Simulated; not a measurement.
# Ir2Cl2, B3LYP: a self-consistent calculation at fixed positions

Program: an electronic-structure code (development build), plane waves with its own PAW datasets. The cell is a known structure type with other elements put in, at an estimated volume. It was generated, and needn't be a real material.

## Input

Lengths are in Å, energies in eV and positions fractional. Keys for the starting density, mixing and convergence are left out.

```yaml
crystal:
  lattice:
    - [3.51170975, 0.0, 0.0]
    - [0.0, 3.51170975, 0.0]
    - [0.0, 0.0, 6.25651506]
  atoms:
    - { symbol: Ir, position: [0.0, 0.5, 0.146], spin: 1.0 }
    - { symbol: Ir, position: [0.5, 0.0, 0.854], spin: 1.0 }
    - { symbol: Cl, position: [0.0, 0.5, 0.695] }
    - { symbol: Cl, position: [0.5, 0.0, 0.305] }
kpoints:
  mp_grid: { grid: [5, 5, 3], shift: [0, 0, 0] }
magnetization:
  spin_polarized: true
scf:
  occupations: { method: fermi_dirac }
hamiltonian:
  pseudopotentials: { kind: paw }
  xc: b3lyp
basis:
  ecutwfc: 420
```

## Result

- Free energy: -26061.9030 eV per cell, -6515.4757 eV per atom (its zero depends on the PAW datasets)
- Energy extrapolated to zero smearing: -26061.8943 eV per cell
- Valence electrons: 48
- k-points at the start of the run: 12
- Spin: collinear
- Total spin moment of the cell: about 0.0 μB

Electrons near each atom are the smooth valence density's integral over a sphere (radii in Å: Ir 1.40, Cl 1.28). The spheres may overlap, only waves up to 11 Å⁻¹ are summed, and the values aren't ionic charges. The spin moments are the program's own, from other spheres that don't overlap.

| Atom | Electrons | Spin moment, μB |
|---|---|---|
| Ir 1 | 15.53 | 0.87 |
| Ir 2 | 15.53 | -0.87 |
| Cl 3 | 6.22 | -0.18 |
| Cl 4 | 6.22 | 0.17 |

Long-wave Fourier components of the smooth valence density, as its integral over the cell times exp(-iG·r), in electrons:

| h k l | d, Å | Re | Im |
|---|---|---|---|
| 0 0 1 | 6.256 | 14.0 | 0.00 |
| 0 0 2 | 3.128 | -10.8 | 0.00 |
| 0 1 1 | 3.062 | 0.00 | 9.38 |
| 0 1 -1 | 3.062 | 0.00 | -9.38 |
| 1 0 1 | 3.062 | 0.00 | -9.38 |
| 1 0 -1 | 3.062 | 0.00 | 9.38 |
| 1 1 0 | 2.483 | -21.1 | 0.00 |
| 1 -1 0 | 2.483 | -21.1 | 0.00 |
| 0 1 2 | 2.336 | 0.00 | 17.0 |
| 0 1 -2 | 2.336 | 0.00 | -17.0 |
| 1 0 2 | 2.336 | 0.00 | -17.0 |
| 1 0 -2 | 2.336 | 0.00 | 17.0 |
| 1 1 1 | 2.308 | -7.35 | 0.00 |
| 1 1 -1 | 2.308 | -7.35 | 0.00 |

This state isn't known to be the ground state.
